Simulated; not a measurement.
# BaF2, Hartree-Fock: a self-consistent calculation at fixed positions

Program: an electronic-structure code (development build), plane waves with its own PAW datasets. The cell is strained, with displaced atoms. It was generated, and needn't be a real material.

## Input

Lengths are in Å, energies in eV and positions fractional. Keys for the starting density, mixing and convergence are left out.

```yaml
crystal:
  lattice:
    - [-0.030323, 3.033039, 2.959398]
    - [2.959632, -0.089502, 3.018577]
    - [2.933767, 3.066353, -0.063638]
  atoms:
    - { symbol: Ba, position: [0.983164, 0.962094, 0.003816] }
    - { symbol: F, position: [0.250527, 0.202339, 0.281289] }
    - { symbol: F, position: [0.718444, 0.765978, 0.765816] }
kpoints:
  mp_grid: { grid: [3, 3, 3], shift: [0, 0, 0] }
magnetization:
  spin_polarized: false
scf:
  occupations: { method: cold, width: 0.1822 }
hamiltonian:
  pseudopotentials: { kind: paw }
  xc: hf
basis:
  ecutwfc: 420
```

## Result

The hybrid ran on the mesh above. Its free energy and density were then corrected to a 5×5×5 mesh, by adding the change that a PBE run showed between the two meshes.

- Free energy: -7487.9376 eV per cell, -2495.9792 eV per atom (its zero depends on the PAW datasets)
- Valence electrons: 24
- k-points at the start of the run: 14
- Spin: not polarised

Electrons near each atom are the smooth valence density's integral over a sphere (radii in Å: Ba 1.40, F 0.96). The spheres may overlap, only waves up to 11 Å⁻¹ are summed, and the values aren't ionic charges.

| Atom | Electrons |
|---|---|
| Ba 1 | 7.36 |
| F 2 | 6.86 |
| F 3 | 6.87 |

Long-wave Fourier components of the smooth valence density, as its integral over the cell times exp(-iG·r), in electrons:

| h k l | d, Å | Re | Im |
|---|---|---|---|
| 0 1 0 | 3.557 | 6.87 | 1.31 |
| 0 0 1 | 3.517 | 3.91 | -0.04 |
| 1 0 0 | 3.469 | 3.18 | 0.34 |
| 1 1 1 | 3.423 | 3.52 | 1.31 |
| 1 0 1 | 3.092 | -7.74 | 0.86 |
| 1 1 0 | 3.019 | -7.80 | -1.04 |
| 0 1 1 | 2.962 | -7.81 | 1.25 |
| 0 1 -1 | 2.205 | 9.93 | 2.54 |
| 1 -1 0 | 2.159 | 9.81 | -0.20 |
| 1 1 2 | 2.119 | 9.85 | -0.49 |
| 2 1 1 | 2.118 | 9.73 | 1.79 |
| 1 0 -1 | 2.116 | 9.65 | 2.27 |
| 1 2 1 | 2.112 | 9.33 | 1.90 |
| 1 -1 1 | 1.884 | -1.91 | 0.27 |

This state isn't known to be the ground state.
